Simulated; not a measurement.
# Sm2Ni2Al8, a composed functional: a self-consistent calculation at fixed positions

Program: an electronic-structure code (development build), plane waves with its own PAW datasets. The cell is strained, with displaced atoms. It was generated, and needn't be a real material.

## Input

Lengths are in Å, energies in eV and positions fractional. Keys for the starting density, mixing and convergence are left out.

```yaml
crystal:
  lattice:
    - [4.023567, 0.137121, -0.054965]
    - [1.750888, -7.510703, -0.245527]
    - [0.088727, -0.184992, -6.810259]
  atoms:
    - { symbol: Sm, position: [0.401604, 0.24492, 0.726175] }
    - { symbol: Sm, position: [0.610872, 0.772049, 0.263683] }
    - { symbol: Ni, position: [0.708468, 0.573086, 0.764143] }
    - { symbol: Ni, position: [0.293753, 0.441414, 0.241218] }
    - { symbol: Al, position: [0.182907, 0.603016, 0.946348] }
    - { symbol: Al, position: [0.809248, 0.388962, 0.458521] }
    - { symbol: Al, position: [0.805872, 0.335769, 0.065957] }
    - { symbol: Al, position: [0.194094, 0.606512, 0.5549] }
    - { symbol: Al, position: [0.587445, 0.84505, 0.720002] }
    - { symbol: Al, position: [0.366752, 0.163078, 0.263676] }
    - { symbol: Al, position: [0.988741, 0.025947, 0.975033] }
    - { symbol: Al, position: [0.994655, 0.986211, 0.498047] }
kpoints:
  mp_grid: { grid: [5, 3, 3], shift: [0.0, 0.0, 0.5] }
magnetization:
  spin_polarized: false
scf:
  occupations: { method: fermi_dirac }
  lower_state_search: standard
hamiltonian:
  pseudopotentials: { kind: paw }
  xc: { exchange: r2scan, correlation: pbesol }
basis:
  ecutwfc: 500
```

## Result

- Free energy: -32571.3235 eV per cell, -2714.2770 eV per atom (its zero depends on the PAW datasets)
- Energy extrapolated to zero smearing: -32571.1545 eV per cell
- Valence electrons: 92
- k-points at the start of the run: 23
- Spin: not polarised

Electrons near each atom are the smooth valence density's integral over a sphere (radii in Å: Sm 1.40, Ni 1.38, Al 1.40). The spheres may overlap, only waves up to 11 Å⁻¹ are summed, and the values aren't ionic charges.

| Atom | Electrons |
|---|---|
| Sm 1 | 13.87 |
| Sm 2 | 13.78 |
| Ni 3 | 18.19 |
| Ni 4 | 18.18 |
| Al 5 | 2.35 |
| Al 6 | 2.39 |
| Al 7 | 2.36 |
| Al 8 | 2.41 |
| Al 9 | 2.44 |
| Al 10 | 2.43 |
| Al 11 | 2.06 |
| Al 12 | 2.13 |

Long-wave Fourier components of the smooth valence density, as its integral over the cell times exp(-iG·r), in electrons:

| h k l | d, Å | Re | Im |
|---|---|---|---|
| 0 1 0 | 7.557 | -28.5 | 0.40 |
| 0 0 1 | 6.800 | -1.58 | 0.19 |
| 0 1 1 | 5.205 | 5.14 | -0.42 |
| 0 1 -1 | 4.917 | -9.33 | 0.86 |
| 1 0 0 | 3.949 | -22.9 | 0.62 |
| 1 1 0 | 3.815 | -16.9 | 1.57 |
| 0 2 0 | 3.778 | 1.06 | 0.15 |
| 1 0 1 | 3.436 | -14.8 | 0.58 |
| 0 0 2 | 3.400 | -44.9 | -0.38 |
| 1 0 -1 | 3.394 | 17.7 | 0.99 |
| 1 1 1 | 3.389 | 15.5 | -1.12 |
| 0 2 1 | 3.386 | 27.3 | -3.06 |
| 1 1 -1 | 3.268 | -12.6 | -0.85 |
| 1 -1 0 | 3.252 | 27.0 | 1.29 |

This state isn't known to be the ground state.
